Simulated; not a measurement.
# Li2S4PbSi, PBEsol: a self-consistent calculation at fixed positions

Program: an electronic-structure code (development build), plane waves with its own PAW datasets. The cell is a crystal's, with a point defect. It was generated, and needn't be a real material.

## Input

Lengths are in Å, energies in eV and positions fractional. Keys for the starting density, mixing and convergence are left out.

```yaml
crystal:
  lattice:
    - [-3.321785, 3.360768, 3.900394]
    - [3.305419, -3.313384, 3.847125]
    - [3.262161, 3.253759, -3.860801]
  atoms:
    - { symbol: Li, position: [0.755246, 0.225318, 0.503724] }
    - { symbol: S, position: [0.267437, 0.782652, 0.479151] }
    - { symbol: Pb, position: [0.494981, 0.482117, 0.982334] }
    - { symbol: Si, position: [0.995182, 0.966022, 0.02626] }
    - { symbol: Li, position: [0.323693, 0.314741, 0.384054] }
    - { symbol: S, position: [0.65521, 0.033851, 0.000807] }
    - { symbol: S, position: [0.979423, 0.011998, 0.610239] }
    - { symbol: S, position: [0.066863, 0.683209, 0.996311] }
kpoints:
  mp_grid: { grid: [4, 4, 4], shift: [0.5, 0.0, 0.5] }
magnetization:
  spin_polarized: false
scf:
  occupations: { method: fermi_dirac, width: 0.0104 }
  lower_state_search: "off"
hamiltonian:
  pseudopotentials: { kind: paw }
  xc: pbesol
basis:
  ecutwfc: 420
```

## Result

- Free energy: -16321.0330 eV per cell, -2040.1291 eV per atom (its zero depends on the PAW datasets)
- Energy extrapolated to zero smearing: -16321.0330 eV per cell
- Valence electrons: 48
- k-points at the start of the run: 32
- Spin: not polarised

Electrons near each atom are the smooth valence density's integral over a sphere (radii in Å: Li 1.40, S 1.32, Pb 1.40, Si 1.40). The spheres may overlap, only waves up to 11 Å⁻¹ are summed, and the values aren't ionic charges.

| Atom | Electrons |
|---|---|
| Li 1 | 2.89 |
| S 2 | 5.07 |
| Pb 3 | 11.82 |
| Si 4 | 4.21 |
| Li 5 | 2.90 |
| S 6 | 5.31 |
| S 7 | 5.20 |
| S 8 | 5.67 |

Long-wave Fourier components of the smooth valence density, as its integral over the cell times exp(-iG·r), in electrons:

| h k l | d, Å | Re | Im |
|---|---|---|---|
| 1 0 0 | 5.060 | -3.55 | -2.06 |
| 1 0 -1 | 5.019 | -6.56 | 2.67 |
| 0 1 -1 | 5.000 | -9.20 | 0.51 |
| 0 1 0 | 4.999 | -0.77 | 1.97 |
| 1 -1 0 | 4.702 | 6.45 | -0.22 |
| 0 0 1 | 4.618 | 9.53 | 1.49 |
| 1 1 -1 | 3.873 | 1.66 | 4.64 |
| 1 -1 1 | 3.307 | 5.76 | -0.01 |
| 1 -1 -1 | 3.283 | 6.34 | -2.93 |
| 2 0 -1 | 3.007 | 11.9 | -9.66 |
| 1 1 0 | 2.976 | 12.8 | 6.93 |
| 0 2 -1 | 2.973 | 10.3 | -5.13 |
| 1 1 -2 | 2.960 | 12.7 | 7.70 |
| 2 -1 0 | 2.789 | -7.83 | -3.30 |

This state isn't known to be the ground state.
